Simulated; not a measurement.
# Be2CTi2Na2S4, r2SCAN: a self-consistent calculation at fixed positions

Program: an electronic-structure code (development build), plane waves with its own PAW datasets. The cell is a stack of two films. It was generated, and needn't be a real material.

## Input

Lengths are in Å, energies in eV and positions fractional. Keys for the starting density, mixing and convergence are left out.

```yaml
crystal:
  lattice:
    - [3.264641, 0.031109, 0.070566]
    - [1.659261, 2.879044, 0.001119]
    - [0.38293, -0.21407, 17.457427]
  atoms:
    - { symbol: Be, position: [0.612776, 0.274568, 0.097251], spin: 0.0 }
    - { symbol: Be, position: [0.922571, 0.618066, 0.028327], spin: 0.0 }
    - { symbol: C, position: [0.31587, 0.921618, 0.059557], spin: 0.0 }
    - { symbol: Ti, position: [0.927327, 0.973031, 0.267649], spin: 1.0 }
    - { symbol: Ti, position: [0.576868, 0.638192, 0.707718], spin: -1.0 }
    - { symbol: Na, position: [0.269681, 0.296534, 0.489571], spin: 0.0 }
    - { symbol: Na, position: [0.929561, 0.974224, 0.929831], spin: 0.0 }
    - { symbol: S, position: [0.277283, 0.306662, 0.197763], spin: 0.0 }
    - { symbol: S, position: [0.946863, 0.980829, 0.628233], spin: 0.0 }
    - { symbol: S, position: [0.635863, 0.654083, 0.344339], spin: 0.0 }
    - { symbol: S, position: [0.275664, 0.337306, 0.787909], spin: 0.0 }
kpoints:
  mp_grid: { grid: [6, 6, 1], shift: [0.0, 0.0, 0.5] }
magnetization:
  spin_polarized: true
scf:
  occupations: { method: fermi_dirac }
hamiltonian:
  pseudopotentials: { kind: paw }
  xc: r2scan
basis:
  ecutwfc: 500
```

## Result

- Free energy: -12054.7050 eV per cell, -1095.8823 eV per atom (its zero depends on the PAW datasets)
- Energy extrapolated to zero smearing: -12054.6296 eV per cell
- Valence electrons: 74
- k-points at the start of the run: 20
- Spin: collinear
- Total spin moment of the cell: about 0.0 μB

Electrons near each atom are the smooth valence density's integral over a sphere (radii in Å: Be 1.31, C 1.06, Ti 1.40, Na 1.40, S 1.32). The spheres may overlap, only waves up to 11 Å⁻¹ are summed, and the values aren't ionic charges. The spin moments are the program's own, from other spheres that don't overlap.

| Atom | Electrons | Spin moment, μB |
|---|---|---|
| Be 1 | 2.46 | 0.00 |
| Be 2 | 2.39 | 0.00 |
| C 3 | 3.78 | 0.00 |
| Ti 4 | 11.78 | 0.06 |
| Ti 5 | 11.47 | -0.07 |
| Na 6 | 8.22 | 0.00 |
| Na 7 | 8.43 | 0.00 |
| S 8 | 5.88 | 0.00 |
| S 9 | 5.60 | 0.00 |
| S 10 | 5.64 | 0.00 |
| S 11 | 5.60 | 0.00 |

Long-wave Fourier components of the smooth valence density, as its integral over the cell times exp(-iG·r), in electrons:

| h k l | d, Å | Re | Im |
|---|---|---|---|
| 0 0 1 | 17.441 | -2.14 | -0.51 |
| 0 0 2 | 8.721 | -13.2 | -1.54 |
| 0 0 3 | 5.814 | 8.45 | 4.67 |
| 0 0 4 | 4.360 | 15.1 | 6.71 |
| 0 0 5 | 3.488 | -15.8 | -2.78 |
| 0 0 6 | 2.907 | -3.54 | 2.45 |
| 0 1 0 | 2.862 | 7.49 | 0.27 |
| 1 1 0 | 2.858 | 4.33 | 3.29 |
| 0 1 -1 | 2.836 | 11.4 | 10.6 |
| 1 1 1 | 2.833 | 13.0 | 2.24 |
| 0 1 1 | 2.813 | 4.82 | -2.43 |
| 1 0 0 | 2.810 | 4.06 | -1.10 |
| 1 1 -1 | 2.809 | 1.92 | 0.97 |
| 1 0 1 | 2.797 | 4.05 | -2.72 |

This state isn't known to be the ground state.
